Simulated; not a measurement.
# Ca4Hf2, HSE06: a self-consistent calculation at fixed positions

Program: an electronic-structure code (development build), plane waves with its own PAW datasets. The cell is a known structure type with other elements put in, at an estimated volume. It was generated, and needn't be a real material.

## Input

Lengths are in Å, energies in eV and positions fractional. Keys for the starting density, mixing and convergence are left out.

```yaml
crystal:
  lattice:
    - [0.0, 4.309012, 4.309012]
    - [4.309012, 0.0, 4.309012]
    - [4.309012, 4.309012, 0.0]
  atoms:
    - { symbol: Ca, position: [0.625, 0.625, 0.625] }
    - { symbol: Ca, position: [0.125, 0.625, 0.625] }
    - { symbol: Ca, position: [0.625, 0.625, 0.125] }
    - { symbol: Ca, position: [0.625, 0.125, 0.625] }
    - { symbol: Hf, position: [0.0, 0.0, 0.0] }
    - { symbol: Hf, position: [0.25, 0.25, 0.25] }
kpoints:
  mp_grid: { grid: [2, 2, 2], shift: [0, 0, 0] }
magnetization:
  spin_polarized: false
scf:
  occupations: { method: fermi_dirac }
hamiltonian:
  pseudopotentials: { kind: paw }
  xc: hse06
basis:
  ecutwfc: 420
```

## Result

The hybrid ran on the mesh above. Its free energy and density were then corrected to a 4×4×4 mesh, by adding the change that a PBE run showed between the two meshes.

- Free energy: -38706.6646 eV per cell, -6451.1108 eV per atom (its zero depends on the PAW datasets)
- Valence electrons: 92
- k-points at the start of the run: 3
- Spin: not polarised

Electrons near each atom are the smooth valence density's integral over a sphere (radii in Å: Ca 1.40, Hf 1.40). The spheres may overlap, only waves up to 11 Å⁻¹ are summed, and the values aren't ionic charges.

| Atom | Electrons |
|---|---|
| Ca 1 | 8.63 |
| Ca 2 | 8.63 |
| Ca 3 | 8.63 |
| Ca 4 | 8.63 |
| Hf 5 | 23.58 |
| Hf 6 | 23.58 |

Long-wave Fourier components of the smooth valence density, as its integral over the cell times exp(-iG·r), in electrons:

| h k l | d, Å | Re | Im |
|---|---|---|---|
| 0 0 1 | 4.976 | 11.1 | -11.1 |
| 0 1 0 | 4.976 | 11.1 | -11.1 |
| 1 0 0 | 4.976 | 11.1 | -11.1 |
| 1 1 1 | 4.976 | 11.1 | 11.1 |
| 0 1 -1 | 3.047 | 34.7 | 0.00 |
| 1 0 -1 | 3.047 | 34.7 | 0.00 |
| 1 1 2 | 3.047 | 34.7 | 0.00 |
| 1 2 1 | 3.047 | 34.7 | 0.00 |
| 1 -1 0 | 3.047 | 34.7 | 0.00 |
| 2 1 1 | 3.047 | 34.7 | 0.00 |
| 0 1 2 | 2.598 | 22.4 | 22.4 |
| 0 2 1 | 2.598 | 22.4 | 22.4 |
| 1 0 2 | 2.598 | 22.4 | 22.4 |
| 1 1 -1 | 2.598 | 22.4 | -22.4 |

This state isn't known to be the ground state.
